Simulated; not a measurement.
# Pb8Ni2La2, a composed functional: a self-consistent calculation at fixed positions

Program: an electronic-structure code (development build), plane waves with its own PAW datasets. The cell is a known structure type with other elements put in, then strained and with its atoms displaced. It was generated, and needn't be a real material.

## Input

Lengths are in Å, energies in eV and positions fractional. Keys for the starting density, mixing and convergence are left out.

```yaml
crystal:
  lattice:
    - [4.675391, -0.005761, -0.016714]
    - [2.348553, -8.556352, -0.00806]
    - [0.026929, 0.000254, -7.537568]
  atoms:
    - { symbol: Pb, position: [0.527944, 0.993542, 0.977427] }
    - { symbol: Pb, position: [0.493357, 0.00835, 0.513338] }
    - { symbol: Ni, position: [0.749022, 0.442041, 0.737661] }
    - { symbol: Ni, position: [0.236792, 0.538292, 0.295803] }
    - { symbol: Pb, position: [0.363395, 0.377714, 0.945208] }
    - { symbol: Pb, position: [0.721783, 0.632584, 0.437959] }
    - { symbol: Pb, position: [0.698898, 0.581989, 0.01491] }
    - { symbol: Pb, position: [0.285557, 0.35308, 0.517458] }
    - { symbol: La, position: [0.117471, 0.761074, 0.760911] }
    - { symbol: La, position: [0.905704, 0.249792, 0.239186] }
    - { symbol: Pb, position: [0.910826, 0.148453, 0.801867] }
    - { symbol: Pb, position: [0.048889, 0.808066, 0.246749] }
kpoints:
  mp_grid: { grid: [4, 2, 3], shift: [0.5, 0.0, 0.0] }
magnetization:
  spin_polarized: false
scf:
  occupations: { method: fermi_dirac }
  lower_state_search: "off"
hamiltonian:
  pseudopotentials: { kind: paw }
  xc: { exchange: { slater: 0.69, b88: 0.31 }, correlation: vwn5 }
basis:
  ecutwfc: 420
```

## Result

- Free energy: -117857.3967 eV per cell, -9821.4497 eV per atom (its zero depends on the PAW datasets)
- Energy extrapolated to zero smearing: -117857.2735 eV per cell
- Valence electrons: 170
- k-points at the start of the run: 12
- Spin: not polarised

Electrons near each atom are the smooth valence density's integral over a sphere (radii in Å: Pb 1.40, Ni 1.38, La 1.40). The spheres may overlap, only waves up to 11 Å⁻¹ are summed, and the values aren't ionic charges.

| Atom | Electrons |
|---|---|
| Pb 1 | 12.15 |
| Pb 2 | 12.09 |
| Ni 3 | 17.78 |
| Ni 4 | 18.01 |
| Pb 5 | 12.29 |
| Pb 6 | 12.23 |
| Pb 7 | 12.31 |
| Pb 8 | 12.30 |
| La 9 | 8.21 |
| La 10 | 8.25 |
| Pb 11 | 12.24 |
| Pb 12 | 12.21 |

Long-wave Fourier components of the smooth valence density, as its integral over the cell times exp(-iG·r), in electrons:

| h k l | d, Å | Re | Im |
|---|---|---|---|
| 0 1 0 | 8.553 | -31.3 | -3.86 |
| 0 0 1 | 7.537 | -0.55 | 2.47 |
| 0 1 -1 | 5.655 | -16.4 | -8.78 |
| 0 1 1 | 5.655 | 25.0 | 2.88 |
| 1 1 0 | 4.513 | -3.32 | 5.60 |
| 1 0 0 | 4.507 | -4.35 | 5.11 |
| 0 2 0 | 4.277 | 24.3 | 2.05 |
| 1 1 1 | 3.884 | 34.0 | 2.38 |
| 1 0 1 | 3.880 | -24.6 | 2.67 |
| 1 1 -1 | 3.860 | -11.2 | -9.58 |
| 1 0 -1 | 3.857 | 20.7 | 16.0 |
| 0 0 2 | 3.769 | -5.32 | 20.7 |
| 0 2 -1 | 3.720 | 12.9 | -3.75 |
| 0 2 1 | 3.720 | -9.38 | 5.23 |

This state isn't known to be the ground state.
